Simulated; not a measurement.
# RbNbO3, a composed functional: a self-consistent calculation at fixed positions

Program: an electronic-structure code (development build), plane waves with its own PAW datasets. The cell matches entry 1568981 of the Crystallography Open Database, at 0.963 times its volume per atom.

## Input

Lengths are in Å, energies in eV and positions fractional. Keys for the starting density, mixing and convergence are left out.

```yaml
crystal:
  lattice:
    - [-3.94227223, 0.0, 0.0]
    - [0.0, -2.87523194, 2.89579506]
    - [0.0, 2.87523194, 2.89579506]
  atoms:
    - { symbol: Rb, position: [0.0, 0.0, 0.0] }
    - { symbol: Nb, position: [0.5, 0.5206, 0.5206], spin: 1.0 }
    - { symbol: O, position: [0.0, 0.4644, 0.4644] }
    - { symbol: O, position: [0.5, 0.9632, 0.4906] }
    - { symbol: O, position: [0.5, 0.4906, 0.9632] }
kpoints:
  mp_grid: { grid: [3, 3, 3], shift: [0, 0, 0] }
magnetization:
  spin_polarized: true
scf:
  occupations: { method: gaussian, width: 0.1907 }
hamiltonian:
  pseudopotentials: { kind: paw }
  xc:
    exchange: pbe
    correlation: pbe
    exx: [{ coeff: 0.375, omega: 0.735 }, { coeff: 0.051 }]
basis:
  ecutwfc: 420
```

## Result

The hybrid ran on the mesh above. Its free energy and density were then corrected to a 5×5×5 mesh, by adding the change that a PBE run showed between the two meshes.

- Free energy: -9531.6318 eV per cell, -1906.3264 eV per atom (its zero depends on the PAW datasets)
- Valence electrons: 40
- k-points at the start of the run: 8
- Spin: collinear, with every site's spin moment under 0.01 μB

Electrons near each atom are the smooth valence density's integral over a sphere (radii in Å: Rb 1.40, Nb 1.40, O 0.95). The spheres may overlap, only waves up to 11 Å⁻¹ are summed, and the values aren't ionic charges.

| Atom | Electrons |
|---|---|
| Rb 1 | 7.59 |
| Nb 2 | 12.22 |
| O 3 | 5.81 |
| O 4 | 5.83 |
| O 5 | 5.83 |

Long-wave Fourier components of the smooth valence density, as its integral over the cell times exp(-iG·r), in electrons:

| h k l | d, Å | Re | Im |
|---|---|---|---|
| 0 0 1 | 4.081 | -7.98 | 0.88 |
| 0 1 0 | 4.081 | -7.98 | 0.88 |
| 1 0 0 | 3.942 | -7.88 | 0.00 |
| 0 1 1 | 2.896 | 5.62 | -2.34 |
| 0 1 -1 | 2.875 | 5.93 | 0.00 |
| 1 0 1 | 2.835 | 5.82 | -2.57 |
| 1 0 -1 | 2.835 | 5.82 | 2.57 |
| 1 1 0 | 2.835 | 5.82 | -2.57 |
| 1 -1 0 | 2.835 | 5.82 | 2.57 |
| 1 1 1 | 2.334 | 8.46 | 5.03 |
| 1 -1 -1 | 2.334 | 8.46 | -5.03 |
| 1 1 -1 | 2.323 | 8.83 | 0.00 |
| 1 -1 1 | 2.323 | 8.83 | 0.00 |
| 0 0 2 | 2.040 | 14.4 | 2.21 |

This state isn't known to be the ground state.
